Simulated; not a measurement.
# Hg4Li2Cl10, r2SCAN: a self-consistent calculation at fixed positions

Program: an electronic-structure code (development build), plane waves with its own PAW datasets. The cell is a known structure type with other elements put in, then strained and with its atoms displaced. It was generated, and needn't be a real material.

## Input

Lengths are in Å, energies in eV and positions fractional. Keys for the starting density, mixing and convergence are left out.

```yaml
crystal:
  lattice:
    - [7.471675, 0.06458, -0.02696]
    - [0.088323, 6.737401, -0.137197]
    - [-0.116378, -0.199198, 8.246995]
  atoms:
    - { symbol: Hg, position: [0.509981, 0.992013, 0.188915] }
    - { symbol: Hg, position: [0.02566, 0.480934, 0.46738] }
    - { symbol: Hg, position: [0.567247, 0.036283, 0.712254] }
    - { symbol: Hg, position: [0.910754, 0.536334, 0.921099] }
    - { symbol: Li, position: [0.343985, 0.562809, 0.900126] }
    - { symbol: Li, position: [0.098467, 0.036139, 0.816507] }
    - { symbol: Cl, position: [0.513874, 0.505547, 0.43943] }
    - { symbol: Cl, position: [0.008216, 0.974377, 0.158397] }
    - { symbol: Cl, position: [0.145012, 0.725106, 0.714395] }
    - { symbol: Cl, position: [0.875544, 0.243309, 0.692179] }
    - { symbol: Cl, position: [0.694557, 0.7681, 0.444403] }
    - { symbol: Cl, position: [0.325944, 0.200038, 0.441192] }
    - { symbol: Cl, position: [0.186521, 0.679271, 0.153011] }
    - { symbol: Cl, position: [0.816742, 0.250317, 0.184879] }
    - { symbol: Cl, position: [0.331156, 0.236284, 0.928415] }
    - { symbol: Cl, position: [0.615914, 0.759627, 0.943913] }
kpoints:
  mp_grid: { grid: [3, 3, 3], shift: [0.0, 0.5, 0.0] }
magnetization:
  spin_polarized: false
scf:
  occupations: { method: fermi_dirac }
  lower_state_search: "off"
hamiltonian:
  pseudopotentials: { kind: paw }
  xc: r2scan
basis:
  ecutwfc: 500
```

## Result

- Free energy: -66566.2763 eV per cell, -4160.3923 eV per atom (its zero depends on the PAW datasets)
- Energy extrapolated to zero smearing: -66566.1352 eV per cell
- Valence electrons: 156
- k-points at the start of the run: 14
- Spin: not polarised

Electrons near each atom are the smooth valence density's integral over a sphere (radii in Å: Hg 1.40, Li 1.40, Cl 1.28). The spheres may overlap, only waves up to 11 Å⁻¹ are summed, and the values aren't ionic charges.

| Atom | Electrons |
|---|---|
| Hg 1 | 18.40 |
| Hg 2 | 18.43 |
| Hg 3 | 18.42 |
| Hg 4 | 18.44 |
| Li 5 | 2.85 |
| Li 6 | 2.78 |
| Cl 7 | 6.07 |
| Cl 8 | 6.09 |
| Cl 9 | 6.24 |
| Cl 10 | 6.19 |
| Cl 11 | 6.11 |
| Cl 12 | 6.09 |
| Cl 13 | 6.14 |
| Cl 14 | 6.10 |
| Cl 15 | 6.23 |
| Cl 16 | 6.20 |

Long-wave Fourier components of the smooth valence density, as its integral over the cell times exp(-iG·r), in electrons:

| h k l | d, Å | Re | Im |
|---|---|---|---|
| 0 0 1 | 8.241 | 3.80 | 3.78 |
| 1 0 0 | 7.469 | -0.16 | 10.3 |
| 0 1 0 | 6.731 | 0.25 | -0.13 |
| 1 0 -1 | 5.582 | 5.58 | -0.60 |
| 1 0 1 | 5.488 | -7.17 | 8.67 |
| 0 1 -1 | 5.330 | 6.65 | 13.7 |
| 0 1 1 | 5.104 | 11.1 | 3.79 |
| 1 1 0 | 5.053 | -51.1 | 5.20 |
| 1 -1 0 | 4.949 | -49.2 | 1.42 |
| 1 1 -1 | 4.396 | 7.27 | -0.55 |
| 1 -1 1 | 4.283 | 2.52 | -16.1 |
| 1 1 1 | 4.224 | -1.75 | -10.2 |
| 1 -1 -1 | 4.203 | -4.78 | -4.79 |
| 0 0 2 | 4.120 | -0.45 | 3.73 |

This state isn't known to be the ground state.
